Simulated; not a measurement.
# Br2N2Ti2, r2SCAN: a self-consistent calculation at fixed positions

Program: an electronic-structure code (development build), plane waves with its own PAW datasets. The cell is a known structure type with other elements put in, at an estimated volume. It was generated, and needn't be a real material.

## Input

Lengths are in Å, energies in eV and positions fractional. Keys for the starting density, mixing and convergence are left out.

```yaml
crystal:
  lattice:
    - [4.00707, 0.0, 0.0]
    - [0.0, 3.315985, 0.0]
    - [0.0, 0.0, 7.941876]
  atoms:
    - { symbol: Br, position: [0.0, 0.0, 0.33] }
    - { symbol: Br, position: [0.5, 0.5, 0.67] }
    - { symbol: "N", position: [0.0, 0.0, 0.95] }
    - { symbol: "N", position: [0.5, 0.5, 0.05] }
    - { symbol: Ti, position: [0.0, 0.5, 0.1] }
    - { symbol: Ti, position: [0.5, 0.0, 0.9] }
kpoints:
  mp_grid: { grid: [5, 5, 3], shift: [0.0, 0.0, 0.0] }
magnetization:
  spin_polarized: false
scf:
  occupations: { method: fermi_dirac, width: 0.0208 }
  lower_state_search: "off"
hamiltonian:
  pseudopotentials: { kind: paw }
  xc: r2scan
basis:
  ecutwfc: 500
```

## Result

- Free energy: -11373.3664 eV per cell, -1895.5611 eV per atom (its zero depends on the PAW datasets)
- Energy extrapolated to zero smearing: -11373.3664 eV per cell
- Valence electrons: 48
- k-points at the start of the run: 18
- Spin: not polarised

Electrons near each atom are the smooth valence density's integral over a sphere (radii in Å: Br 1.40, N 1.02, Ti 1.40). The spheres may overlap, only waves up to 11 Å⁻¹ are summed, and the values aren't ionic charges.

| Atom | Electrons |
|---|---|
| Br 1 | 6.23 |
| Br 2 | 6.23 |
| N 3 | 4.99 |
| N 4 | 4.99 |
| Ti 5 | 11.47 |
| Ti 6 | 11.47 |

Long-wave Fourier components of the smooth valence density, as its integral over the cell times exp(-iG·r), in electrons:

| h k l | d, Å | Re | Im |
|---|---|---|---|
| 0 0 1 | 7.942 | 20.8 | 0.00 |
| 0 0 2 | 3.971 | 7.43 | 0.00 |
| 1 0 1 | 3.578 | 0.00 | -13.6 |
| 1 0 -1 | 3.578 | 0.00 | 13.6 |
| 0 1 1 | 3.060 | 0.00 | 5.43 |
| 0 1 -1 | 3.060 | 0.00 | -5.43 |
| 1 0 2 | 2.821 | 0.00 | -4.92 |
| 1 0 -2 | 2.821 | 0.00 | 4.92 |
| 0 0 3 | 2.647 | 4.13 | 0.00 |
| 1 1 0 | 2.555 | -2.48 | 0.00 |
| 1 -1 0 | 2.555 | -2.48 | 0.00 |
| 0 1 2 | 2.545 | 0.00 | 18.7 |
| 0 1 -2 | 2.545 | 0.00 | -18.7 |
| 1 1 1 | 2.432 | -5.93 | 0.00 |

This state isn't known to be the ground state.
